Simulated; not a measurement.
# FeO3La, PBE: a self-consistent calculation at fixed positions

Program: an electronic-structure code (development build), plane waves with its own PAW datasets. The cell is a slab in vacuum. It was generated, and needn't be a real material.

## Input

Lengths are in Å, energies in eV and positions fractional. Keys for the starting density, mixing and convergence are left out.

```yaml
crystal:
  lattice:
    - [3.833365, 0.0, 0.0]
    - [0.015939, -3.843307, 0.0]
    - [0.0, 0.0, 14.567991]
  atoms:
    - { symbol: Fe, position: [0.489947, 0.506191, 0.198223] }
    - { symbol: O, position: [0.014161, 0.503864, 0.200204] }
    - { symbol: O, position: [0.488052, 0.496755, 0.064776] }
    - { symbol: O, position: [0.505875, 0.012136, 0.196679] }
    - { symbol: La, position: [0.014994, 0.014547, 0.064375] }
kpoints:
  mp_grid: { grid: [5, 5, 1], shift: [0.0, 0.0, 0.0] }
magnetization:
  spin_polarized: false
scf:
  occupations: { method: fermi_dirac }
  lower_state_search: "off"
hamiltonian:
  pseudopotentials: { kind: paw }
  xc: pbe
basis:
  ecutwfc: 420
```

## Result

- Free energy: -12433.7805 eV per cell, -2486.7561 eV per atom (its zero depends on the PAW datasets)
- Energy extrapolated to zero smearing: -12433.6546 eV per cell
- Valence electrons: 45
- k-points at the start of the run: 13
- Spin: not polarised

Electrons near each atom are the smooth valence density's integral over a sphere (radii in Å: Fe 1.40, O 0.95, La 1.40). The spheres may overlap, only waves up to 11 Å⁻¹ are summed, and the values aren't ionic charges.

| Atom | Electrons |
|---|---|
| Fe 1 | 16.47 |
| O 2 | 5.60 |
| O 3 | 5.59 |
| O 4 | 5.60 |
| La 5 | 8.09 |

Long-wave Fourier components of the smooth valence density, as its integral over the cell times exp(-iG·r), in electrons:

| h k l | d, Å | Re | Im |
|---|---|---|---|
| 0 0 1 | 14.568 | 23.8 | -32.7 |
| 0 0 2 | 7.284 | -11.0 | -26.7 |
| 0 0 3 | 4.856 | -16.0 | 1.94 |
| 0 1 0 | 3.843 | -12.1 | -0.40 |
| 1 0 0 | 3.833 | -12.1 | -1.98 |
| 0 1 1 | 3.716 | -3.70 | 11.1 |
| 0 1 -1 | 3.716 | -3.64 | -12.1 |
| 1 0 1 | 3.707 | -5.23 | 10.4 |
| 1 0 -1 | 3.707 | -2.53 | -12.7 |
| 0 0 4 | 3.642 | 5.42 | 11.1 |
| 0 1 2 | 3.399 | 9.25 | 6.58 |
| 0 1 -2 | 3.399 | 9.79 | -7.68 |
| 1 0 2 | 3.392 | 8.05 | 7.71 |
| 1 0 -2 | 3.392 | 10.5 | -7.23 |

This state isn't known to be the ground state.
